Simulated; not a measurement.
# P8Ta6, r2SCAN: a self-consistent calculation at fixed positions

Program: an electronic-structure code (development build), plane waves with its own PAW datasets. The cell is a known structure type with other elements put in, then strained and with its atoms displaced. It was generated, and needn't be a real material.

## Input

Lengths are in Å, energies in eV and positions fractional. Keys for the starting density, mixing and convergence are left out.

```yaml
crystal:
  lattice:
    - [-3.921948, 3.829275, 3.997029]
    - [3.908847, -3.807246, 3.961899]
    - [3.965876, 3.851174, -3.975]
  atoms:
    - { symbol: P, position: [0.172116, 0.134596, 0.17059] }
    - { symbol: P, position: [0.844399, 0.53908, 0.998631] }
    - { symbol: P, position: [0.507743, 0.989493, 0.352683] }
    - { symbol: P, position: [0.98518, 0.806746, 0.49668] }
    - { symbol: P, position: [0.305967, 0.428288, 0.96049] }
    - { symbol: P, position: [0.670737, 0.676874, 0.66466] }
    - { symbol: P, position: [0.985439, 0.320272, 0.490546] }
    - { symbol: P, position: [0.497722, 0.99159, 0.814225] }
    - { symbol: Ta, position: [0.288183, 0.6444, 0.397723] }
    - { symbol: Ta, position: [0.373852, 0.242431, 0.643211] }
    - { symbol: Ta, position: [0.753161, 0.883386, 0.147516] }
    - { symbol: Ta, position: [0.113192, 0.75934, 0.880006] }
    - { symbol: Ta, position: [0.626976, 0.371137, 0.281297] }
    - { symbol: Ta, position: [0.880472, 0.146033, 0.767044] }
kpoints:
  mp_grid: { grid: [3, 3, 3], shift: [0.0, 0.5, 0.5] }
magnetization:
  spin_polarized: false
scf:
  occupations: { method: fermi_dirac }
  lower_state_search: "off"
hamiltonian:
  pseudopotentials: { kind: paw }
  xc: r2scan
basis:
  ecutwfc: 500
```

## Result

- Free energy: -65741.9584 eV per cell, -4695.8542 eV per atom (its zero depends on the PAW datasets)
- Energy extrapolated to zero smearing: -65741.7948 eV per cell
- Valence electrons: 118
- k-points at the start of the run: 14
- Spin: not polarised

Electrons near each atom are the smooth valence density's integral over a sphere (radii in Å: P 1.39, Ta 1.40). The spheres may overlap, only waves up to 11 Å⁻¹ are summed, and the values aren't ionic charges.

| Atom | Electrons |
|---|---|
| P 1 | 4.78 |
| P 2 | 4.74 |
| P 3 | 4.84 |
| P 4 | 4.74 |
| P 5 | 4.86 |
| P 6 | 4.85 |
| P 7 | 4.78 |
| P 8 | 4.82 |
| Ta 9 | 11.11 |
| Ta 10 | 11.15 |
| Ta 11 | 11.05 |
| Ta 12 | 11.15 |
| Ta 13 | 11.10 |
| Ta 14 | 11.14 |

Long-wave Fourier components of the smooth valence density, as its integral over the cell times exp(-iG·r), in electrons:

| h k l | d, Å | Re | Im |
|---|---|---|---|
| 1 0 -1 | 5.607 | 2.28 | -2.66 |
| 0 1 0 | 5.588 | 2.60 | -0.26 |
| 1 0 0 | 5.542 | -0.59 | 1.04 |
| 0 0 1 | 5.529 | -2.92 | 1.91 |
| 0 1 -1 | 5.511 | -0.66 | 0.43 |
| 1 -1 0 | 5.467 | 1.07 | -1.41 |
| 1 1 -1 | 3.979 | -2.38 | 4.63 |
| 1 -1 -1 | 3.937 | 1.17 | -0.46 |
| 1 -1 1 | 3.840 | 2.86 | -2.08 |
| 1 1 0 | 3.232 | 7.60 | 13.8 |
| 1 1 -2 | 3.227 | -5.93 | -20.8 |
| 2 0 -1 | 3.227 | 8.00 | -17.6 |
| 1 0 -2 | 3.220 | -3.79 | -16.1 |
| 0 1 1 | 3.219 | 10.8 | 11.7 |

This state isn't known to be the ground state.
